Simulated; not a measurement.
# O2N4H8C2, a composed functional: a self-consistent calculation at fixed positions

Program: an electronic-structure code (development build), plane waves with its own PAW datasets. The cell matches entry 1566504 of the Crystallography Open Database, at 1.033 times its volume per atom.

## Input

Lengths are in Å, energies in eV and positions fractional. Keys for the starting density, mixing and convergence are left out.

```yaml
crystal:
  lattice:
    - [5.63835723, 0.0, 0.0]
    - [0.0, 5.63835723, 0.0]
    - [0.0, 0.0, 4.73670527]
  atoms:
    - { symbol: O, position: [0.0, 0.5, 0.59628] }
    - { symbol: O, position: [0.5, 0.0, 0.40372] }
    - { symbol: "N", position: [0.14489, 0.64489, 0.17854] }
    - { symbol: "N", position: [0.64489, 0.85511, 0.82146] }
    - { symbol: "N", position: [0.85511, 0.35511, 0.17854] }
    - { symbol: "N", position: [0.35511, 0.14489, 0.82146] }
    - { symbol: H, position: [0.2549, 0.7549, 0.2916] }
    - { symbol: H, position: [0.7549, 0.7451, 0.7084] }
    - { symbol: H, position: [0.7451, 0.2451, 0.2916] }
    - { symbol: H, position: [0.2451, 0.2549, 0.7084] }
    - { symbol: H, position: [0.143, 0.643, 0.967] }
    - { symbol: H, position: [0.643, 0.857, 0.033] }
    - { symbol: H, position: [0.857, 0.357, 0.967] }
    - { symbol: H, position: [0.357, 0.143, 0.033] }
    - { symbol: C, position: [0.0, 0.5, 0.32821] }
    - { symbol: C, position: [0.5, 0.0, 0.67179] }
kpoints:
  mp_grid: { grid: [3, 3, 4], shift: [0.5, 0.5, 0.0] }
magnetization:
  spin_polarized: false
scf:
  occupations: { method: cold, width: 0.0882 }
  lower_state_search: "off"
hamiltonian:
  pseudopotentials: { kind: paw }
  xc: { exchange: rpw86, correlation: pbe }
basis:
  ecutwfc: 420
```

## Result

- Free energy: -3341.6453 eV per cell, -208.8528 eV per atom (its zero depends on the PAW datasets)
- Energy extrapolated to zero smearing: -3341.6453 eV per cell
- Valence electrons: 48
- k-points at the start of the run: 9
- Spin: not polarised

Electrons near each atom are the smooth valence density's integral over a sphere (radii in Å: O 0.95, N 1.02, H 0.66, C 1.06). The spheres may overlap, only waves up to 11 Å⁻¹ are summed, and the values aren't ionic charges.

| Atom | Electrons |
|---|---|
| O 1 | 5.95 |
| O 2 | 5.95 |
| N 3 | 5.62 |
| N 4 | 5.62 |
| N 5 | 5.62 |
| N 6 | 5.62 |
| H 7 | 0.92 |
| H 8 | 0.92 |
| H 9 | 0.92 |
| H 10 | 0.92 |
| H 11 | 0.97 |
| H 12 | 0.97 |
| H 13 | 0.97 |
| H 14 | 0.97 |
| C 15 | 5.50 |
| C 16 | 5.50 |

Long-wave Fourier components of the smooth valence density, as its integral over the cell times exp(-iG·r), in electrons:

| h k l | d, Å | Re | Im |
|---|---|---|---|
| 0 0 1 | 4.737 | -1.95 | 0.00 |
| 1 1 0 | 3.987 | -22.7 | 0.00 |
| 1 -1 0 | 3.987 | -22.7 | 0.00 |
| 0 1 1 | 3.627 | 0.00 | 6.96 |
| 0 1 -1 | 3.627 | 0.00 | -6.96 |
| 1 0 1 | 3.627 | 0.00 | -6.96 |
| 1 0 -1 | 3.627 | 0.00 | 6.96 |
| 1 1 1 | 3.050 | 6.39 | -9.78 |
| 1 1 -1 | 3.050 | 6.39 | 9.78 |
| 1 -1 1 | 3.050 | 6.39 | 9.78 |
| 1 -1 -1 | 3.050 | 6.39 | -9.78 |
| 0 2 0 | 2.819 | 6.74 | 0.00 |
| 2 0 0 | 2.819 | 6.74 | 0.00 |
| 1 2 0 | 2.522 | -10.5 | 0.00 |

This state isn't known to be the ground state.
